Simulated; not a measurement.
# BeCs2Cl6, r2SCAN: a self-consistent calculation at fixed positions

Program: an electronic-structure code (development build), plane waves with its own PAW datasets. The cell is a known structure type with other elements put in, then strained and with its atoms displaced. It was generated, and needn't be a real material.

## Input

Lengths are in Å, energies in eV and positions fractional. Keys for the starting density, mixing and convergence are left out.

```yaml
crystal:
  lattice:
    - [0.039076, 4.987589, 4.961264]
    - [4.911753, 0.023607, 4.976733]
    - [4.879603, 4.970908, 0.055757]
  atoms:
    - { symbol: Be, position: [0.011399, 0.003765, 0.964979] }
    - { symbol: Cs, position: [0.25098, 0.211803, 0.293742] }
    - { symbol: Cs, position: [0.693433, 0.756787, 0.777019] }
    - { symbol: Cl, position: [0.76229, 0.269417, 0.222027] }
    - { symbol: Cl, position: [0.242366, 0.783205, 0.271723] }
    - { symbol: Cl, position: [0.182959, 0.73973, 0.78174] }
    - { symbol: Cl, position: [0.73924, 0.285313, 0.731655] }
    - { symbol: Cl, position: [0.23956, 0.134008, 0.765747] }
    - { symbol: Cl, position: [0.729593, 0.792399, 0.224257] }
kpoints:
  mp_grid: { grid: [3, 3, 3], shift: [0.0, 0.0, 0.0] }
magnetization:
  spin_polarized: false
scf:
  occupations: { method: fermi_dirac }
  lower_state_search: "off"
hamiltonian:
  pseudopotentials: { kind: paw }
  xc: r2scan
basis:
  ecutwfc: 500
```

## Result

- Free energy: -17976.9110 eV per cell, -1997.4346 eV per atom (its zero depends on the PAW datasets)
- Energy extrapolated to zero smearing: -17976.7224 eV per cell
- Valence electrons: 62
- k-points at the start of the run: 14
- Spin: not polarised

Electrons near each atom are the smooth valence density's integral over a sphere (radii in Å: Be 1.31, Cs 1.40, Cl 1.28). The spheres may overlap, only waves up to 11 Å⁻¹ are summed, and the values aren't ionic charges.

| Atom | Electrons |
|---|---|
| Be 1 | 2.08 |
| Cs 2 | 6.73 |
| Cs 3 | 6.72 |
| Cl 4 | 6.09 |
| Cl 5 | 6.09 |
| Cl 6 | 6.15 |
| Cl 7 | 6.11 |
| Cl 8 | 6.38 |
| Cl 9 | 6.10 |

Long-wave Fourier components of the smooth valence density, as its integral over the cell times exp(-iG·r), in electrons:

| h k l | d, Å | Re | Im |
|---|---|---|---|
| 1 1 1 | 5.736 | 2.70 | 1.59 |
| 0 1 0 | 5.700 | 7.22 | 1.44 |
| 1 0 0 | 5.675 | 1.32 | -0.01 |
| 0 0 1 | 5.650 | 2.74 | 0.47 |
| 1 0 1 | 4.967 | 0.44 | 3.31 |
| 1 1 0 | 4.941 | 1.74 | -6.63 |
| 0 1 1 | 4.876 | -0.76 | 2.26 |
| 2 1 1 | 3.517 | -0.18 | 1.36 |
| 1 2 1 | 3.496 | 3.28 | -5.90 |
| 0 1 -1 | 3.489 | 1.07 | 2.40 |
| 1 1 2 | 3.482 | -0.64 | 2.51 |
| 1 -1 0 | 3.477 | -1.07 | -4.38 |
| 1 0 -1 | 3.446 | 0.09 | 1.28 |
| 2 1 2 | 3.001 | -0.03 | -0.02 |

This state isn't known to be the ground state.
